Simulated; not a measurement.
# O4Si4H2Li2, PBE: a self-consistent calculation at fixed positions

Program: an electronic-structure code (development build), plane waves with its own PAW datasets. The cell is a known structure type with other elements put in, at an estimated volume. It was generated, and needn't be a real material.

## Input

Lengths are in Å, energies in eV and positions fractional. Keys for the starting density, mixing and convergence are left out.

```yaml
crystal:
  lattice:
    - [3.74113, 0.0, 0.0]
    - [1.084112, 5.415631, 0.0]
    - [0.493813, 1.854443, 8.15029]
  atoms:
    - { symbol: O, position: [0.89721, 0.81525, 0.71909] }
    - { symbol: O, position: [0.10279, 0.18475, 0.28091] }
    - { symbol: O, position: [0.59625, 0.27147, 0.64509] }
    - { symbol: O, position: [0.40375, 0.72853, 0.35491] }
    - { symbol: Si, position: [0.7996, 0.06094, 0.75257] }
    - { symbol: Si, position: [0.2004, 0.93906, 0.24743] }
    - { symbol: Si, position: [0.9194, 0.10644, 0.93227] }
    - { symbol: Si, position: [0.0806, 0.89356, 0.06773] }
    - { symbol: H, position: [0.860289, 0.321404, 0.94742] }
    - { symbol: H, position: [0.139711, 0.678596, 0.05258] }
    - { symbol: Li, position: [0.4499, 0.6788, 0.6228] }
    - { symbol: Li, position: [0.5501, 0.3212, 0.3772] }
kpoints:
  mp_grid: { grid: [5, 4, 3], shift: [0.5, 0.5, 0.0] }
magnetization:
  spin_polarized: false
scf:
  occupations: { method: gaussian, width: 0.0421 }
  lower_state_search: "off"
hamiltonian:
  pseudopotentials: { kind: paw }
  xc: pbe
basis:
  ecutwfc: 420
```

## Result

- Free energy: -5230.7897 eV per cell, -435.8991 eV per atom (its zero depends on the PAW datasets)
- Energy extrapolated to zero smearing: -5230.7897 eV per cell
- Valence electrons: 48
- k-points at the start of the run: 30
- Spin: not polarised

Electrons near each atom are the smooth valence density's integral over a sphere (radii in Å: O 0.95, Si 1.40, H 0.66, Li 1.40). The spheres may overlap, only waves up to 11 Å⁻¹ are summed, and the values aren't ionic charges.

| Atom | Electrons |
|---|---|
| O 1 | 5.93 |
| O 2 | 5.93 |
| O 3 | 5.93 |
| O 4 | 5.93 |
| Si 5 | 8.24 |
| Si 6 | 8.24 |
| Si 7 | 5.54 |
| Si 8 | 5.54 |
| H 9 | 0.91 |
| H 10 | 0.91 |
| Li 11 | 2.64 |
| Li 12 | 2.64 |

Long-wave Fourier components of the smooth valence density, as its integral over the cell times exp(-iG·r), in electrons:

| h k l | d, Å | Re | Im |
|---|---|---|---|
| 0 0 1 | 8.150 | -5.17 | 0.00 |
| 0 1 0 | 5.281 | 9.06 | 0.00 |
| 0 1 1 | 4.963 | 4.08 | 0.00 |
| 0 0 2 | 4.075 | -11.9 | 0.00 |
| 0 1 -1 | 4.041 | 4.88 | 0.00 |
| 1 0 0 | 3.668 | 1.37 | 0.00 |
| 0 1 2 | 3.640 | -4.95 | 0.00 |
| 1 0 1 | 3.363 | -3.42 | 0.00 |
| 1 0 -1 | 3.326 | 22.6 | 0.00 |
| 1 1 0 | 3.319 | 12.5 | 0.00 |
| 1 1 1 | 3.253 | -16.3 | 0.00 |
| 0 1 -2 | 2.927 | -3.65 | 0.00 |
| 1 1 -1 | 2.922 | 10.8 | 0.00 |
| 1 1 2 | 2.791 | 8.88 | 0.00 |

This state isn't known to be the ground state.
